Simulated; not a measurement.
# HfPd, a composed functional: a self-consistent calculation at fixed positions

Program: an electronic-structure code (development build), plane waves with its own PAW datasets. The cell is a crystal's, with a point defect. It was generated, and needn't be a real material.

## Input

Lengths are in Å, energies in eV and positions fractional. Keys for the starting density, mixing and convergence are left out.

```yaml
crystal:
  lattice:
    - [3.246306, -0.020405, -0.022512]
    - [-0.020405, 3.228416, -0.004401]
    - [-0.022512, -0.004401, 3.230806]
  atoms:
    - { symbol: Hf, position: [0.996553, 0.013286, 0.019292] }
    - { symbol: Pd, position: [0.48815, 0.511122, 0.498503] }
kpoints:
  mp_grid: { grid: [6, 6, 6], shift: [0.0, 0.5, 0.0] }
magnetization:
  spin_polarized: false
scf:
  occupations: { method: gaussian, width: 0.1429 }
  lower_state_search: "off"
hamiltonian:
  pseudopotentials: { kind: paw }
  xc:
    exchange: { pbe: { weight: 1.0, kappa: 0.973, mu: 0.1413 } }
    correlation: { pbe: { weight: 1.0, beta: 0.0595 } }
basis:
  ecutwfc: 420
```

## Result

- Free energy: -22533.8018 eV per cell, -11266.9009 eV per atom (its zero depends on the PAW datasets)
- Energy extrapolated to zero smearing: -22533.7882 eV per cell
- Valence electrons: 44
- k-points at the start of the run: 108
- Spin: not polarised

Electrons near each atom are the smooth valence density's integral over a sphere (radii in Å: Hf 1.40, Pd 1.40). The spheres may overlap, only waves up to 11 Å⁻¹ are summed, and the values aren't ionic charges.

| Atom | Electrons |
|---|---|
| Hf 1 | 24.09 |
| Pd 2 | 17.59 |

Long-wave Fourier components of the smooth valence density, as its integral over the cell times exp(-iG·r), in electrons:

| h k l | d, Å | Re | Im |
|---|---|---|---|
| 1 0 0 | 3.246 | 5.92 | -0.53 |
| 0 0 1 | 3.231 | 5.74 | -2.33 |
| 0 1 0 | 3.228 | 5.86 | -0.66 |
| 1 0 -1 | 2.306 | 22.8 | 2.58 |
| 1 -1 0 | 2.304 | 22.8 | 2.76 |
| 0 1 -1 | 2.287 | 22.7 | -0.17 |
| 0 1 1 | 2.280 | 22.4 | -3.36 |
| 1 1 0 | 2.275 | 22.6 | -0.82 |
| 1 0 1 | 2.274 | 22.6 | -0.64 |
| 1 -1 -1 | 1.883 | 4.45 | 1.64 |
| 1 1 -1 | 1.870 | 4.64 | 0.69 |
| 1 -1 1 | 1.869 | 4.73 | -1.18 |
| 1 1 1 | 1.850 | 4.44 | -2.10 |
| 2 0 0 | 1.623 | 14.0 | 1.14 |

This state isn't known to be the ground state.
